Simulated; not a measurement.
# Ga2LiNi, HSE06: a self-consistent calculation at fixed positions

Program: an electronic-structure code (development build), plane waves with its own PAW datasets. The cell is a known structure type with other elements put in, then strained and with its atoms displaced. It was generated, and needn't be a real material.

## Input

Lengths are in Å, energies in eV and positions fractional. Keys for the starting density, mixing and convergence are left out.

```yaml
crystal:
  lattice:
    - [-0.061004, 3.012973, 3.118533]
    - [3.011372, 0.035071, 3.022458]
    - [3.08664, 2.992166, -0.040197]
  atoms:
    - { symbol: Ga, position: [0.265893, 0.254792, 0.217107] }
    - { symbol: Ga, position: [0.782748, 0.717523, 0.760013] }
    - { symbol: Li, position: [0.536653, 0.472147, 0.43464] }
    - { symbol: Ni, position: [0.016654, 0.917283, 0.974722] }
kpoints:
  mp_grid: { grid: [3, 3, 3], shift: [0, 0, 0] }
magnetization:
  spin_polarized: false
scf:
  occupations: { method: gaussian, width: 0.061 }
hamiltonian:
  pseudopotentials: { kind: paw }
  xc: hse06
basis:
  ecutwfc: 420
```

## Result

The hybrid ran on the mesh above. Its free energy and density were then corrected to a 5×5×5 mesh, by adding the change that a PBE run showed between the two meshes.

- Free energy: -13610.3422 eV per cell, -3402.5855 eV per atom (its zero depends on the PAW datasets)
- Valence electrons: 47
- k-points at the start of the run: 14
- Spin: not polarised

Electrons near each atom are the smooth valence density's integral over a sphere (radii in Å: Ga 1.40, Li 1.40, Ni 1.38). The spheres may overlap, only waves up to 11 Å⁻¹ are summed, and the values aren't ionic charges.

| Atom | Electrons |
|---|---|
| Ga 1 | 12.04 |
| Ga 2 | 12.05 |
| Li 3 | 3.05 |
| Ni 4 | 17.77 |

Long-wave Fourier components of the smooth valence density, as its integral over the cell times exp(-iG·r), in electrons:

| h k l | d, Å | Re | Im |
|---|---|---|---|
| 1 0 0 | 3.589 | 13.7 | -1.22 |
| 0 0 1 | 3.556 | 15.3 | 1.68 |
| 1 1 1 | 3.498 | 8.99 | 7.28 |
| 0 1 0 | 3.444 | 8.37 | 6.73 |
| 1 1 0 | 3.088 | -3.73 | 6.76 |
| 0 1 1 | 3.077 | -5.79 | 6.92 |
| 1 0 1 | 2.985 | -2.21 | 2.53 |
| 1 0 -1 | 2.230 | 26.9 | -7.24 |
| 2 1 1 | 2.166 | 25.9 | 3.10 |
| 1 1 2 | 2.148 | 23.6 | 9.59 |
| 1 -1 0 | 2.137 | 24.3 | -10.5 |
| 1 2 1 | 2.133 | 20.8 | 11.9 |
| 0 1 -1 | 2.126 | 25.8 | 3.76 |
| 2 1 0 | 1.887 | 8.27 | 3.47 |

This state isn't known to be the ground state.
